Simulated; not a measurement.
# Tl6, PBE: a self-consistent calculation at fixed positions

Program: an electronic-structure code (development build), plane waves with its own PAW datasets. The cell is a known structure type with other elements put in, then strained and with its atoms displaced. It was generated, and needn't be a real material.

## Input

Lengths are in Å, energies in eV and positions fractional. Keys for the starting density, mixing and convergence are left out.

```yaml
crystal:
  lattice:
    - [6.529077, 0.180401, -0.080558]
    - [0.196081, 7.25899, -0.201979]
    - [-3.008305, -0.264671, 6.534185]
  atoms:
    - { symbol: Tl, position: [0.011126, 0.946786, 0.951563] }
    - { symbol: Tl, position: [0.019927, 0.53925, 0.574476] }
    - { symbol: Tl, position: [0.464664, 0.358332, 0.274042] }
    - { symbol: Tl, position: [0.605814, 0.858932, 0.275133] }
    - { symbol: Tl, position: [0.598411, 0.594678, 0.759316] }
    - { symbol: Tl, position: [0.406744, 0.096527, 0.77043] }
kpoints:
  mp_grid: { grid: [3, 3, 3], shift: [0.5, 0.5, 0.0] }
magnetization:
  spin_polarized: false
scf:
  occupations: { method: fermi_dirac }
  lower_state_search: "off"
hamiltonian:
  pseudopotentials: { kind: paw }
  xc: pbe
basis:
  ecutwfc: 420
```

## Result

- Free energy: -68662.8652 eV per cell, -11443.8109 eV per atom (its zero depends on the PAW datasets)
- Energy extrapolated to zero smearing: -68662.7646 eV per cell
- Valence electrons: 78
- k-points at the start of the run: 14
- Spin: not polarised

Electrons near each atom are the smooth valence density's integral over a sphere (radii in Å: Tl 1.40). The spheres may overlap, only waves up to 11 Å⁻¹ are summed, and the values aren't ionic charges.

| Atom | Electrons |
|---|---|
| Tl 1 | 11.14 |
| Tl 2 | 11.15 |
| Tl 3 | 11.14 |
| Tl 4 | 11.15 |
| Tl 5 | 11.16 |
| Tl 6 | 11.14 |

Long-wave Fourier components of the smooth valence density, as its integral over the cell times exp(-iG·r), in electrons:

| h k l | d, Å | Re | Im |
|---|---|---|---|
| 0 1 0 | 7.242 | -0.35 | 6.44 |
| 0 0 1 | 6.489 | -0.67 | 8.55 |
| 1 0 0 | 5.896 | -15.3 | 2.46 |
| 1 0 -1 | 5.758 | -2.75 | -9.66 |
| 0 1 -1 | 4.971 | 20.3 | 2.23 |
| 0 1 1 | 4.706 | 15.7 | -1.17 |
| 1 1 -1 | 4.680 | 3.76 | 0.15 |
| 1 1 0 | 4.632 | -11.1 | 3.70 |
| 1 -1 0 | 4.515 | 12.6 | -10.3 |
| 1 -1 -1 | 4.353 | 1.56 | -1.43 |
| 1 0 1 | 3.655 | 5.11 | 6.49 |
| 0 2 0 | 3.621 | 16.2 | 1.91 |
| 1 0 -2 | 3.557 | 39.0 | 4.22 |
| 1 1 -2 | 3.293 | 9.91 | -1.73 |

This state isn't known to be the ground state.
